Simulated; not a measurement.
# B4As2Ni10, r2SCAN: a self-consistent calculation at fixed positions

Program: an electronic-structure code (development build), plane waves with its own PAW datasets. The cell is a known structure type with other elements put in, at an estimated volume. It was generated, and needn't be a real material.

## Input

Lengths are in Å, energies in eV and positions fractional. Keys for the starting density, mixing and convergence are left out.

```yaml
crystal:
  lattice:
    - [0.0, 5.485848, 0.0]
    - [5.485848, 0.0, 0.0]
    - [2.742924, 2.742924, -5.169626]
  atoms:
    - { symbol: B, position: [0.875, 0.375, 0.0] }
    - { symbol: B, position: [0.375, 0.125, 0.0] }
    - { symbol: B, position: [0.125, 0.625, 0.0] }
    - { symbol: B, position: [0.625, 0.875, 0.0] }
    - { symbol: As, position: [0.25, 0.25, 0.5] }
    - { symbol: As, position: [0.75, 0.75, 0.5] }
    - { symbol: Ni, position: [0.0, 0.0, 0.0] }
    - { symbol: Ni, position: [0.5, 0.5, 0.0] }
    - { symbol: Ni, position: [0.809, 0.309, 0.72] }
    - { symbol: Ni, position: [0.309, 0.471, 0.72] }
    - { symbol: Ni, position: [0.471, 0.971, 0.72] }
    - { symbol: Ni, position: [0.971, 0.809, 0.72] }
    - { symbol: Ni, position: [0.691, 0.529, 0.28] }
    - { symbol: Ni, position: [0.191, 0.691, 0.28] }
    - { symbol: Ni, position: [0.029, 0.191, 0.28] }
    - { symbol: Ni, position: [0.529, 0.029, 0.28] }
kpoints:
  mp_grid: { grid: [4, 4, 4], shift: [0.0, 0.0, 0.5] }
magnetization:
  spin_polarized: false
scf:
  occupations: { method: fermi_dirac }
  lower_state_search: "off"
hamiltonian:
  pseudopotentials: { kind: paw }
  xc: r2scan
basis:
  ecutwfc: 500
```

## Result

- Free energy: -68811.9387 eV per cell, -4300.7462 eV per atom (its zero depends on the PAW datasets)
- Energy extrapolated to zero smearing: -68811.8283 eV per cell
- Valence electrons: 222
- k-points at the start of the run: 11
- Spin: not polarised

Electrons near each atom are the smooth valence density's integral over a sphere (radii in Å: B 1.15, As 1.40, Ni 1.38). The spheres may overlap, only waves up to 11 Å⁻¹ are summed, and the values aren't ionic charges.

| Atom | Electrons |
|---|---|
| B 1 | 3.02 |
| B 2 | 3.02 |
| B 3 | 3.02 |
| B 4 | 3.02 |
| As 5 | 14.78 |
| As 6 | 14.78 |
| Ni 7 | 18.45 |
| Ni 8 | 18.45 |
| Ni 9 | 18.18 |
| Ni 10 | 18.18 |
| Ni 11 | 18.18 |
| Ni 12 | 18.18 |
| Ni 13 | 18.18 |
| Ni 14 | 18.18 |
| Ni 15 | 18.18 |
| Ni 16 | 18.18 |

Long-wave Fourier components of the smooth valence density, as its integral over the cell times exp(-iG·r), in electrons:

| h k l | d, Å | Re | Im |
|---|---|---|---|
| 0 0 1 | 5.170 | -8.30 | 0.00 |
| 1 1 1 | 3.879 | 20.9 | 0.00 |
| 1 -1 0 | 3.879 | 20.9 | 0.00 |
| 1 1 0 | 3.103 | 9.33 | 0.00 |
| 1 1 2 | 3.103 | 9.33 | 0.00 |
| 1 -1 1 | 3.103 | 9.33 | 0.00 |
| 1 -1 -1 | 3.103 | 9.33 | 0.00 |
| 0 2 1 | 2.743 | -9.89 | 0.00 |
| 2 0 1 | 2.743 | -9.89 | 0.00 |
| 0 0 2 | 2.585 | -46.5 | 0.00 |
| 0 2 0 | 2.423 | 16.6 | 0.00 |
| 0 2 2 | 2.423 | 16.6 | 0.00 |
| 2 0 0 | 2.423 | 16.6 | 0.00 |
| 2 0 2 | 2.423 | 16.6 | 0.00 |

This state isn't known to be the ground state.
